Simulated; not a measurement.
# O6Hf2CrW, r2SCAN: a self-consistent calculation at fixed positions

Program: an electronic-structure code (development build), plane waves with its own PAW datasets. The cell is a known structure type with other elements put in, at an estimated volume. It was generated, and needn't be a real material.

## Input

Lengths are in Å, energies in eV and positions fractional. Keys for the starting density, mixing and convergence are left out.

```yaml
crystal:
  lattice:
    - [0.0, 5.10486309, 0.0]
    - [5.10486309, 0.0, 0.0]
    - [2.55243155, 2.55243155, -3.9569309]
  atoms:
    - { symbol: O, position: [0.2261, 0.2261, 0.5478] }
    - { symbol: O, position: [0.7739, 0.7739, 0.4522] }
    - { symbol: Hf, position: [0.75, 0.25, 0.5] }
    - { symbol: Hf, position: [0.25, 0.75, 0.5] }
    - { symbol: O, position: [0.2872, 0.207, 0.0] }
    - { symbol: O, position: [0.207, 0.7128, 0.0] }
    - { symbol: O, position: [0.7128, 0.793, 0.0] }
    - { symbol: O, position: [0.793, 0.2872, 0.0] }
    - { symbol: Cr, position: [0.5, 0.5, 0.0] }
    - { symbol: W, position: [0.0, 0.0, 0.0] }
kpoints:
  mp_grid: { grid: [4, 4, 5], shift: [0.5, 0.5, 0.5] }
magnetization:
  spin_polarized: false
scf:
  occupations: { method: fermi_dirac, width: 0.0509 }
  lower_state_search: "off"
hamiltonian:
  pseudopotentials: { kind: paw }
  xc: r2scan
basis:
  ecutwfc: 500
```

## Result

- Free energy: -48655.6659 eV per cell, -4865.5666 eV per atom (its zero depends on the PAW datasets)
- Energy extrapolated to zero smearing: -48655.6404 eV per cell
- Valence electrons: 116
- k-points at the start of the run: 40
- Spin: not polarised

Electrons near each atom are the smooth valence density's integral over a sphere (radii in Å: O 0.95, Hf 1.40, Cr 1.40, W 1.40). The spheres may overlap, only waves up to 11 Å⁻¹ are summed, and the values aren't ionic charges.

| Atom | Electrons |
|---|---|
| O 1 | 5.90 |
| O 2 | 5.90 |
| Hf 3 | 23.73 |
| Hf 4 | 23.73 |
| O 5 | 5.96 |
| O 6 | 5.96 |
| O 7 | 5.96 |
| O 8 | 5.96 |
| Cr 9 | 15.00 |
| W 10 | 15.38 |

Long-wave Fourier components of the smooth valence density, as its integral over the cell times exp(-iG·r), in electrons:

| h k l | d, Å | Re | Im |
|---|---|---|---|
| 0 1 0 | 4.290 | 0.48 | 0.00 |
| 1 0 0 | 4.290 | 0.48 | 0.00 |
| 0 1 1 | 4.290 | 0.48 | 0.00 |
| 1 0 1 | 4.290 | 0.48 | 0.00 |
| 0 0 1 | 3.957 | -9.41 | 0.00 |
| 1 1 1 | 3.610 | -10.6 | 0.00 |
| 1 -1 0 | 3.610 | -10.6 | 0.00 |
| 1 1 2 | 2.667 | 38.1 | 0.00 |
| 1 1 0 | 2.667 | 38.1 | 0.00 |
| 1 -1 1 | 2.667 | 38.1 | 0.00 |
| 1 -1 -1 | 2.667 | 38.1 | 0.00 |
| 0 2 1 | 2.552 | 39.0 | 0.00 |
| 2 0 1 | 2.552 | 39.0 | 0.00 |
| 0 1 2 | 2.344 | -5.48 | 0.00 |

This state isn't known to be the ground state.
